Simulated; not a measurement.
# LiSr7S8, r2SCAN: a self-consistent calculation at fixed positions

Program: an electronic-structure code (development build), plane waves with its own PAW datasets. The cell is a crystal's, with a point defect. It was generated, and needn't be a real material.

## Input

Lengths are in Å, energies in eV and positions fractional. Keys for the starting density, mixing and convergence are left out.

```yaml
crystal:
  lattice:
    - [0.0, 5.96365187, 5.96365187]
    - [5.96365187, 0.0, 5.96365187]
    - [5.96365187, 5.96365187, 0.0]
  atoms:
    - { symbol: Li, position: [0.0, 0.0, 0.0] }
    - { symbol: Sr, position: [0.0, 0.0, 0.5] }
    - { symbol: Sr, position: [0.0, 0.5, 0.0] }
    - { symbol: Sr, position: [0.0, 0.5, 0.5] }
    - { symbol: Sr, position: [0.5, 0.0, 0.0] }
    - { symbol: Sr, position: [0.5, 0.0, 0.5] }
    - { symbol: Sr, position: [0.5, 0.5, 0.0] }
    - { symbol: Sr, position: [0.5, 0.5, 0.5] }
    - { symbol: S, position: [0.25, 0.25, 0.25] }
    - { symbol: S, position: [0.251276222, 0.251276222, 0.748723778], spin: 0.1667 }
    - { symbol: S, position: [0.251276222, 0.748723778, 0.251276222], spin: 0.1667 }
    - { symbol: S, position: [0.251276222, 0.748723778, 0.748723778], spin: 0.1667 }
    - { symbol: S, position: [0.748723778, 0.251276222, 0.251276222], spin: 0.1667 }
    - { symbol: S, position: [0.748723778, 0.251276222, 0.748723778], spin: 0.1667 }
    - { symbol: S, position: [0.748723778, 0.748723778, 0.251276222], spin: 0.1667 }
    - { symbol: S, position: [0.75, 0.75, 0.75] }
kpoints:
  mp_grid: { grid: [3, 3, 3], shift: [0.0, 0.0, 0.0] }
magnetization:
  spin_polarized: true
scf:
  occupations: { method: fermi_dirac }
hamiltonian:
  pseudopotentials: { kind: paw }
  xc: r2scan
basis:
  ecutwfc: 500
```

## Result

- Free energy: -32372.6172 eV per cell, -2023.2886 eV per atom (its zero depends on the PAW datasets)
- Energy extrapolated to zero smearing: -32372.5005 eV per cell
- Valence electrons: 121
- k-points at the start of the run: 4
- Spin: collinear, with every site's spin moment under 0.01 μB

Electrons near each atom are the smooth valence density's integral over a sphere (radii in Å: Li 1.40, Sr 1.40, S 1.32). The spheres may overlap, only waves up to 11 Å⁻¹ are summed, and the values aren't ionic charges.

| Atom | Electrons |
|---|---|
| Li 1 | 2.27 |
| Sr 2 | 8.04 |
| Sr 3 | 8.04 |
| Sr 4 | 8.04 |
| Sr 5 | 8.04 |
| Sr 6 | 8.04 |
| Sr 7 | 8.04 |
| Sr 8 | 8.06 |
| S 9 | 5.40 |
| S 10 | 5.35 |
| S 11 | 5.35 |
| S 12 | 5.35 |
| S 13 | 5.35 |
| S 14 | 5.35 |
| S 15 | 5.35 |
| S 16 | 5.40 |

Long-wave Fourier components of the smooth valence density, as its integral over the cell times exp(-iG·r), in electrons:

| h k l | d, Å | Re | Im |
|---|---|---|---|
| 0 0 1 | 6.886 | -5.96 | 0.00 |
| 0 1 0 | 6.886 | -5.96 | 0.00 |
| 1 0 0 | 6.886 | -5.96 | 0.00 |
| 1 1 1 | 6.886 | -5.96 | 0.00 |
| 0 1 1 | 5.964 | -5.33 | 0.00 |
| 1 0 1 | 5.964 | -5.33 | 0.00 |
| 1 1 0 | 5.964 | -5.33 | 0.00 |
| 0 1 -1 | 4.217 | -4.24 | 0.00 |
| 1 0 -1 | 4.217 | -4.24 | 0.00 |
| 1 1 2 | 4.217 | -4.24 | 0.00 |
| 1 2 1 | 4.217 | -4.24 | 0.00 |
| 1 -1 0 | 4.217 | -4.24 | 0.00 |
| 2 1 1 | 4.217 | -4.24 | 0.00 |
| 0 1 2 | 3.596 | -3.59 | 0.00 |

This state isn't known to be the ground state.
